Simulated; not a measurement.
# B2Fe2Cr2, r2SCAN: a self-consistent calculation at fixed positions

Program: an electronic-structure code (development build), plane waves with its own PAW datasets. The cell is disordered. It was generated, and needn't be a real material.

## Input

Lengths are in Å, energies in eV and positions fractional. Keys for the starting density, mixing and convergence are left out.

```yaml
crystal:
  lattice:
    - [4.101521, 0.980956, 0.412381]
    - [0.992316, 3.962649, -0.438181]
    - [0.57624, 0.142042, 3.808]
  atoms:
    - { symbol: B, position: [0.000767, 0.08852, 0.048582] }
    - { symbol: B, position: [0.91518, 0.534519, 0.455865] }
    - { symbol: Fe, position: [0.917609, 0.655758, 0.961951] }
    - { symbol: Fe, position: [0.17774, 0.829139, 0.463039] }
    - { symbol: Cr, position: [0.529785, 0.468979, 0.82523] }
    - { symbol: Cr, position: [0.463102, 0.190043, 0.335038] }
kpoints:
  mp_grid: { grid: [5, 5, 5], shift: [0.5, 0.5, 0.0] }
magnetization:
  spin_polarized: false
scf:
  occupations: { method: fermi_dirac }
  lower_state_search: "off"
hamiltonian:
  pseudopotentials: { kind: paw }
  xc: r2scan
basis:
  ecutwfc: 500
```

## Result

- Free energy: -16045.8023 eV per cell, -2674.3004 eV per atom (its zero depends on the PAW datasets)
- Energy extrapolated to zero smearing: -16045.7039 eV per cell
- Valence electrons: 66
- k-points at the start of the run: 63
- Spin: not polarised

Electrons near each atom are the smooth valence density's integral over a sphere (radii in Å: B 1.15, Fe 1.40, Cr 1.40). The spheres may overlap, only waves up to 11 Å⁻¹ are summed, and the values aren't ionic charges.

| Atom | Electrons |
|---|---|
| B 1 | 3.05 |
| B 2 | 3.32 |
| Fe 3 | 17.00 |
| Fe 4 | 16.73 |
| Cr 5 | 14.30 |
| Cr 6 | 14.27 |

Long-wave Fourier components of the smooth valence density, as its integral over the cell times exp(-iG·r), in electrons:

| h k l | d, Å | Re | Im |
|---|---|---|---|
| 0 0 1 | 3.679 | -0.61 | -0.63 |
| 0 1 0 | 3.624 | -7.77 | 9.25 |
| 1 0 0 | 3.621 | -0.79 | -4.67 |
| 1 1 0 | 3.519 | 5.58 | 12.2 |
| 1 0 1 | 3.076 | -1.60 | 17.2 |
| 0 1 -1 | 2.830 | -8.86 | 15.5 |
| 1 1 1 | 2.718 | -6.71 | 8.56 |
| 1 1 -1 | 2.398 | -15.0 | -5.26 |
| 0 1 1 | 2.389 | -18.3 | -9.84 |
| 1 0 -1 | 2.267 | 10.1 | 13.6 |
| 1 -1 0 | 2.113 | -0.26 | -25.7 |
| 1 -1 1 | 2.092 | 5.40 | 8.99 |
| 1 2 0 | 2.052 | 3.45 | 2.62 |
| 2 1 0 | 2.051 | -6.63 | -12.3 |

This state isn't known to be the ground state.
